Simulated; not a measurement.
# Mg2Cr4O8, PBE: a self-consistent calculation at fixed positions

Program: an electronic-structure code (development build), plane waves with its own PAW datasets. The cell is strained, with displaced atoms. It was generated, and needn't be a real material.

## Input

Lengths are in Å, energies in eV and positions fractional. Keys for the starting density, mixing and convergence are left out.

```yaml
crystal:
  lattice:
    - [0.020029, 4.196181, 4.183168]
    - [4.187665, 0.000989, 4.202209]
    - [4.123072, 4.150629, 0.065582]
  atoms:
    - { symbol: Mg, position: [0.100228, 0.154782, 0.12403] }
    - { symbol: Mg, position: [0.86297, 0.885455, 0.924022] }
    - { symbol: Cr, position: [0.526676, 0.455052, 0.502782] }
    - { symbol: Cr, position: [0.036474, 0.52749, 0.454649] }
    - { symbol: Cr, position: [0.502284, 0.50463, 0.974929] }
    - { symbol: Cr, position: [0.465366, 0.022746, 0.487381] }
    - { symbol: O, position: [0.270012, 0.234132, 0.244363] }
    - { symbol: O, position: [0.285315, 0.74496, 0.727057] }
    - { symbol: O, position: [0.231856, 0.276332, 0.739379] }
    - { symbol: O, position: [0.719882, 0.267553, 0.782779] }
    - { symbol: O, position: [0.720081, 0.288823, 0.238126] }
    - { symbol: O, position: [0.750874, 0.736562, 0.727891] }
    - { symbol: O, position: [0.271454, 0.693711, 0.268063] }
    - { symbol: O, position: [0.741848, 0.741926, 0.289422] }
kpoints:
  mp_grid: { grid: [4, 4, 4], shift: [0.5, 0.0, 0.5] }
magnetization:
  spin_polarized: false
scf:
  occupations: { method: fermi_dirac }
  lower_state_search: "off"
hamiltonian:
  pseudopotentials: { kind: paw }
  xc: pbe
basis:
  ecutwfc: 420
```

## Result

- Free energy: -21901.9654 eV per cell, -1564.4261 eV per atom (its zero depends on the PAW datasets)
- Energy extrapolated to zero smearing: -21901.7327 eV per cell
- Valence electrons: 124
- k-points at the start of the run: 32
- Spin: not polarised

Electrons near each atom are the smooth valence density's integral over a sphere (radii in Å: Mg 1.40, Cr 1.40, O 0.95). The spheres may overlap, only waves up to 11 Å⁻¹ are summed, and the values aren't ionic charges.

| Atom | Electrons |
|---|---|
| Mg 1 | 10.44 |
| Mg 2 | 10.25 |
| Cr 3 | 14.19 |
| Cr 4 | 14.57 |
| Cr 5 | 14.50 |
| Cr 6 | 14.13 |
| O 7 | 5.80 |
| O 8 | 5.74 |
| O 9 | 5.75 |
| O 10 | 5.80 |
| O 11 | 5.82 |
| O 12 | 5.66 |
| O 13 | 5.84 |
| O 14 | 5.81 |

Long-wave Fourier components of the smooth valence density, as its integral over the cell times exp(-iG·r), in electrons:

| h k l | d, Å | Re | Im |
|---|---|---|---|
| 1 1 1 | 4.836 | 16.6 | 2.33 |
| 0 1 0 | 4.835 | -16.8 | -4.08 |
| 1 0 0 | 4.805 | -15.1 | -1.52 |
| 0 0 1 | 4.735 | -11.5 | -4.11 |
| 1 0 1 | 4.173 | 2.47 | 0.93 |
| 1 1 0 | 4.159 | 0.20 | 4.03 |
| 0 1 1 | 4.144 | 0.89 | -0.81 |
| 1 2 1 | 2.966 | -14.4 | 14.4 |
| 2 1 1 | 2.962 | -14.1 | -7.57 |
| 1 -1 0 | 2.957 | 14.3 | -3.36 |
| 0 1 -1 | 2.929 | 13.2 | -1.86 |
| 1 1 2 | 2.925 | -13.0 | 4.74 |
| 1 0 -1 | 2.906 | 14.6 | 9.47 |
| 2 2 1 | 2.527 | -24.3 | 2.78 |

This state isn't known to be the ground state.
